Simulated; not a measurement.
# In6La8, PBEsol: a self-consistent calculation at fixed positions

Program: an electronic-structure code (development build), plane waves with its own PAW datasets. The cell is a known structure type with other elements put in, then strained and with its atoms displaced. It was generated, and needn't be a real material.

## Input

Lengths are in Å, energies in eV and positions fractional. Keys for the starting density, mixing and convergence are left out.

```yaml
crystal:
  lattice:
    - [-4.458969, 5.000551, 4.815388]
    - [4.47941, -4.803428, 4.638705]
    - [4.469273, 4.813731, -4.618265]
  atoms:
    - { symbol: In, position: [0.279044, 0.678751, 0.40664] }
    - { symbol: In, position: [0.365509, 0.236235, 0.607221] }
    - { symbol: In, position: [0.750407, 0.872338, 0.144854] }
    - { symbol: In, position: [0.13462, 0.749185, 0.884366] }
    - { symbol: In, position: [0.622766, 0.377062, 0.263539] }
    - { symbol: In, position: [0.877079, 0.132046, 0.757849] }
    - { symbol: La, position: [0.137631, 0.138875, 0.134804] }
    - { symbol: La, position: [0.851949, 0.487475, 0.006454] }
    - { symbol: La, position: [0.506309, 0.024671, 0.365935] }
    - { symbol: La, position: [0.001924, 0.872004, 0.521868] }
    - { symbol: La, position: [0.367026, 0.494395, 0.994511] }
    - { symbol: La, position: [0.660505, 0.663199, 0.647005] }
    - { symbol: La, position: [0.985489, 0.368066, 0.498894] }
    - { symbol: La, position: [0.485395, 0.0125, 0.840449] }
kpoints:
  mp_grid: { grid: [3, 3, 3], shift: [0.5, 0.5, 0.5] }
magnetization:
  spin_polarized: false
scf:
  occupations: { method: fermi_dirac }
  lower_state_search: "off"
hamiltonian:
  pseudopotentials: { kind: paw }
  xc: pbesol
basis:
  ecutwfc: 420
```

## Result

- Free energy: -82446.0803 eV per cell, -5889.0057 eV per atom (its zero depends on the PAW datasets)
- Energy extrapolated to zero smearing: -82445.8425 eV per cell
- Valence electrons: 166
- k-points at the start of the run: 14
- Spin: not polarised

Electrons near each atom are the smooth valence density's integral over a sphere (radii in Å: In 1.40, La 1.40). The spheres may overlap, only waves up to 11 Å⁻¹ are summed, and the values aren't ionic charges.

| Atom | Electrons |
|---|---|
| In 1 | 11.65 |
| In 2 | 11.71 |
| In 3 | 11.62 |
| In 4 | 11.68 |
| In 5 | 11.73 |
| In 6 | 11.73 |
| La 7 | 8.26 |
| La 8 | 8.27 |
| La 9 | 8.34 |
| La 10 | 8.32 |
| La 11 | 8.26 |
| La 12 | 8.28 |
| La 13 | 8.27 |
| La 14 | 8.31 |

Long-wave Fourier components of the smooth valence density, as its integral over the cell times exp(-iG·r), in electrons:

| h k l | d, Å | Re | Im |
|---|---|---|---|
| 1 0 0 | 6.948 | -1.73 | 0.54 |
| 0 1 -1 | 6.670 | -2.77 | -1.92 |
| 0 0 1 | 6.617 | -3.87 | 1.76 |
| 1 -1 0 | 6.604 | -1.78 | -4.26 |
| 0 1 0 | 6.511 | 4.63 | -0.21 |
| 1 0 -1 | 6.483 | -0.24 | -3.04 |
| 1 -1 1 | 4.904 | 0.50 | -0.37 |
| 1 1 -1 | 4.724 | 1.98 | 1.88 |
| 1 -1 -1 | 4.474 | 3.69 | 3.22 |
| 1 0 1 | 3.974 | 9.90 | 16.0 |
| 2 -1 0 | 3.962 | -5.62 | 17.5 |
| 1 1 0 | 3.902 | 6.54 | 9.26 |
| 2 0 -1 | 3.887 | 5.59 | -15.6 |
| 1 -2 1 | 3.862 | -4.07 | -16.3 |

This state isn't known to be the ground state.
